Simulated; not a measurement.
# Bi2YO4Lu, HSE06: a self-consistent calculation at fixed positions

Program: an electronic-structure code (development build), plane waves with its own PAW datasets. The cell is a known structure type with other elements put in, at an estimated volume. It was generated, and needn't be a real material.

## Input

Lengths are in Å, energies in eV and positions fractional. Keys for the starting density, mixing and convergence are left out.

```yaml
crystal:
  lattice:
    - [3.779928, 0.0, 0.0]
    - [0.0, 3.779928, 0.0]
    - [0.0, 0.0, 9.318765]
  atoms:
    - { symbol: Bi, position: [0.5, 0.5, 0.7428] }
    - { symbol: Bi, position: [0.5, 0.5, 0.2572] }
    - { symbol: "Y", position: [0.0, 0.0, 0.5] }
    - { symbol: O, position: [0.5, 0.0, 0.86] }
    - { symbol: O, position: [0.0, 0.5, 0.86] }
    - { symbol: O, position: [0.5, 0.0, 0.14] }
    - { symbol: O, position: [0.0, 0.5, 0.14] }
    - { symbol: Lu, position: [0.0, 0.0, 0.0] }
kpoints:
  mp_grid: { grid: [3, 3, 1], shift: [0, 0, 0] }
magnetization:
  spin_polarized: false
scf:
  occupations: { method: fermi_dirac }
hamiltonian:
  pseudopotentials: { kind: paw }
  xc: hse06
basis:
  ecutwfc: 420
```

## Result

The hybrid ran on the mesh above. Its free energy and density were then corrected to a 5×5×2 mesh, by adding the change that a PBE run showed between the two meshes.

- Free energy: -45653.5559 eV per cell, -5706.6945 eV per atom (its zero depends on the PAW datasets)
- Valence electrons: 90
- k-points at the start of the run: 3
- Spin: not polarised

Electrons near each atom are the smooth valence density's integral over a sphere (radii in Å: Bi 1.40, Y 1.40, O 0.95, Lu 1.40). The spheres may overlap, only waves up to 11 Å⁻¹ are summed, and the values aren't ionic charges.

| Atom | Electrons |
|---|---|
| Bi 1 | 12.90 |
| Bi 2 | 12.90 |
| Y 3 | 8.81 |
| O 4 | 5.79 |
| O 5 | 5.79 |
| O 6 | 5.79 |
| O 7 | 5.79 |
| Lu 8 | 23.06 |

Long-wave Fourier components of the smooth valence density, as its integral over the cell times exp(-iG·r), in electrons:

| h k l | d, Å | Re | Im |
|---|---|---|---|
| 0 0 1 | 9.319 | 27.4 | 0.00 |
| 0 0 2 | 4.659 | 2.57 | 0.00 |
| 0 1 0 | 3.780 | 6.55 | 0.00 |
| 1 0 0 | 3.780 | 6.55 | 0.00 |
| 0 1 1 | 3.503 | 13.6 | 0.00 |
| 0 1 -1 | 3.503 | 13.6 | 0.00 |
| 1 0 1 | 3.503 | 13.6 | 0.00 |
| 1 0 -1 | 3.503 | 13.6 | 0.00 |
| 0 0 3 | 3.106 | -1.72 | 0.00 |
| 0 1 2 | 2.935 | 37.5 | 0.00 |
| 0 1 -2 | 2.935 | 37.5 | 0.00 |
| 1 0 2 | 2.935 | 37.5 | 0.00 |
| 1 0 -2 | 2.935 | 37.5 | 0.00 |
| 1 1 0 | 2.673 | 17.2 | 0.00 |

This state isn't known to be the ground state.
